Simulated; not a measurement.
# Bi4Ce2Pd2, PBE: a self-consistent calculation at fixed positions

Program: an electronic-structure code (development build), plane waves with its own PAW datasets. The cell is a known structure type with other elements put in, then strained and with its atoms displaced. It was generated, and needn't be a real material.

## Input

Lengths are in Å, energies in eV and positions fractional. Keys for the starting density, mixing and convergence are left out.

```yaml
crystal:
  lattice:
    - [4.573463, 0.069272, 0.08651]
    - [0.069272, 4.767361, -0.070281]
    - [0.185755, -0.150908, 9.858984]
  atoms:
    - { symbol: Bi, position: [0.231369, 0.232813, 0.805814] }
    - { symbol: Bi, position: [0.751645, 0.732502, 0.189979] }
    - { symbol: Ce, position: [0.752495, 0.712597, 0.768619] }
    - { symbol: Ce, position: [0.215358, 0.271623, 0.255846] }
    - { symbol: Bi, position: [0.745901, 0.192639, 0.5145] }
    - { symbol: Bi, position: [0.182876, 0.724587, 0.518744] }
    - { symbol: Pd, position: [0.734971, 0.275852, 0.006736] }
    - { symbol: Pd, position: [0.258997, 0.793817, 0.024643] }
kpoints:
  mp_grid: { grid: [4, 4, 2], shift: [0.0, 0.0, 0.5] }
magnetization:
  spin_polarized: false
scf:
  occupations: { method: fermi_dirac }
  lower_state_search: "off"
hamiltonian:
  pseudopotentials: { kind: paw }
  xc: pbe
basis:
  ecutwfc: 420
```

## Result

- Free energy: -76687.4693 eV per cell, -9585.9337 eV per atom (its zero depends on the PAW datasets)
- Energy extrapolated to zero smearing: -76687.2551 eV per cell
- Valence electrons: 120
- k-points at the start of the run: 16
- Spin: not polarised

Electrons near each atom are the smooth valence density's integral over a sphere (radii in Å: Bi 1.40, Ce 1.40, Pd 1.40). The spheres may overlap, only waves up to 11 Å⁻¹ are summed, and the values aren't ionic charges.

| Atom | Electrons |
|---|---|
| Bi 1 | 12.89 |
| Bi 2 | 12.94 |
| Ce 3 | 9.33 |
| Ce 4 | 9.30 |
| Bi 5 | 12.90 |
| Bi 6 | 12.92 |
| Pd 7 | 17.16 |
| Pd 8 | 17.17 |

Long-wave Fourier components of the smooth valence density, as its integral over the cell times exp(-iG·r), in electrons:

| h k l | d, Å | Re | Im |
|---|---|---|---|
| 0 0 1 | 9.850 | 17.3 | -0.41 |
| 0 0 2 | 4.925 | 19.0 | -8.68 |
| 0 1 0 | 4.764 | 0.87 | 0.09 |
| 1 0 0 | 4.569 | 5.24 | 1.20 |
| 0 1 -1 | 4.342 | -7.70 | -0.84 |
| 0 1 1 | 4.238 | 6.30 | 1.39 |
| 1 0 1 | 4.207 | -1.44 | 0.83 |
| 1 0 -1 | 4.086 | -10.0 | 0.17 |
| 0 1 -2 | 3.478 | -9.45 | 0.26 |
| 1 0 2 | 3.416 | 7.15 | 1.84 |
| 0 1 2 | 3.373 | 19.0 | -0.22 |
| 1 1 0 | 3.349 | 12.1 | -1.26 |
| 1 0 -2 | 3.287 | -8.32 | 1.39 |
| 0 0 3 | 3.283 | -9.45 | -2.24 |

This state isn't known to be the ground state.
